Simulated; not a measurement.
# AuDy2Si4Al6, r2SCAN: a self-consistent calculation at fixed positions

Program: an electronic-structure code (development build), plane waves with its own PAW datasets. The cell is a crystal's, with a point defect. It was generated, and needn't be a real material.

## Input

Lengths are in Å, energies in eV and positions fractional. Keys for the starting density, mixing and convergence are left out.

```yaml
crystal:
  lattice:
    - [4.21073, -0.125272, 0.059769]
    - [-2.213854, 3.711561, 0.032919]
    - [-1.902421, 1.569059, 16.880848]
  atoms:
    - { symbol: Au, position: [0.023823, 0.014351, 0.996108] }
    - { symbol: Dy, position: [0.480909, 0.575131, 0.307076] }
    - { symbol: Si, position: [0.541452, 0.402648, 0.690419] }
    - { symbol: Si, position: [0.154562, 0.834991, 0.417234] }
    - { symbol: Si, position: [0.798316, 0.069867, 0.585517] }
    - { symbol: Si, position: [0.707564, 0.252107, 0.201169] }
    - { symbol: Dy, position: [0.291419, 0.734837, 0.793481] }
    - { symbol: Al, position: [0.657285, 0.310642, 0.044739] }
    - { symbol: Al, position: [0.342027, 0.710459, 0.948662] }
    - { symbol: Al, position: [0.038826, 0.91258, 0.147014] }
    - { symbol: Al, position: [0.973785, 0.047925, 0.85837] }
    - { symbol: Al, position: [0.82285, 0.224107, 0.439734] }
    - { symbol: Al, position: [0.197385, 0.838769, 0.546343] }
kpoints:
  mp_grid: { grid: [5, 5, 1], shift: [0.5, 0.5, 0.5] }
magnetization:
  spin_polarized: false
scf:
  occupations: { method: fermi_dirac }
  lower_state_search: standard
hamiltonian:
  pseudopotentials: { kind: paw }
  xc: r2scan
basis:
  ecutwfc: 500
```

## Result

- Free energy: -40186.8997 eV per cell, -3091.3000 eV per atom (its zero depends on the PAW datasets)
- Energy extrapolated to zero smearing: -40186.5448 eV per cell
- Valence electrons: 93
- k-points at the start of the run: 13
- Spin: not polarised

Electrons near each atom are the smooth valence density's integral over a sphere (radii in Å: Au 1.40, Dy 1.40, Si 1.40, Al 1.40). The spheres may overlap, only waves up to 11 Å⁻¹ are summed, and the values aren't ionic charges.

| Atom | Electrons |
|---|---|
| Au 1 | 18.41 |
| Dy 2 | 17.83 |
| Si 3 | 2.91 |
| Si 4 | 3.78 |
| Si 5 | 3.38 |
| Si 6 | 3.41 |
| Dy 7 | 18.13 |
| Al 8 | 2.29 |
| Al 9 | 2.41 |
| Al 10 | 2.11 |
| Al 11 | 2.51 |
| Al 12 | 2.36 |
| Al 13 | 2.41 |

Long-wave Fourier components of the smooth valence density, as its integral over the cell times exp(-iG·r), in electrons:

| h k l | d, Å | Re | Im |
|---|---|---|---|
| 0 0 1 | 16.877 | 13.8 | 0.79 |
| 0 0 2 | 8.438 | -7.41 | 19.0 |
| 0 0 3 | 5.626 | 15.9 | -1.79 |
| 0 0 4 | 4.219 | 21.6 | -22.9 |
| 1 -1 -1 | 3.727 | 6.30 | 18.7 |
| 1 -1 0 | 3.704 | 9.29 | 10.0 |
| 0 1 0 | 3.624 | 2.37 | 17.6 |
| 0 1 1 | 3.623 | 8.09 | 9.94 |
| 1 -1 -2 | 3.578 | 22.2 | -11.0 |
| 1 0 0 | 3.552 | -3.58 | -15.2 |
| 1 -1 1 | 3.518 | 7.45 | -22.3 |
| 1 0 -1 | 3.495 | 3.82 | -13.3 |
| 0 1 -1 | 3.468 | 22.9 | -10.3 |
| 0 1 2 | 3.467 | 11.2 | -23.2 |

This state isn't known to be the ground state.
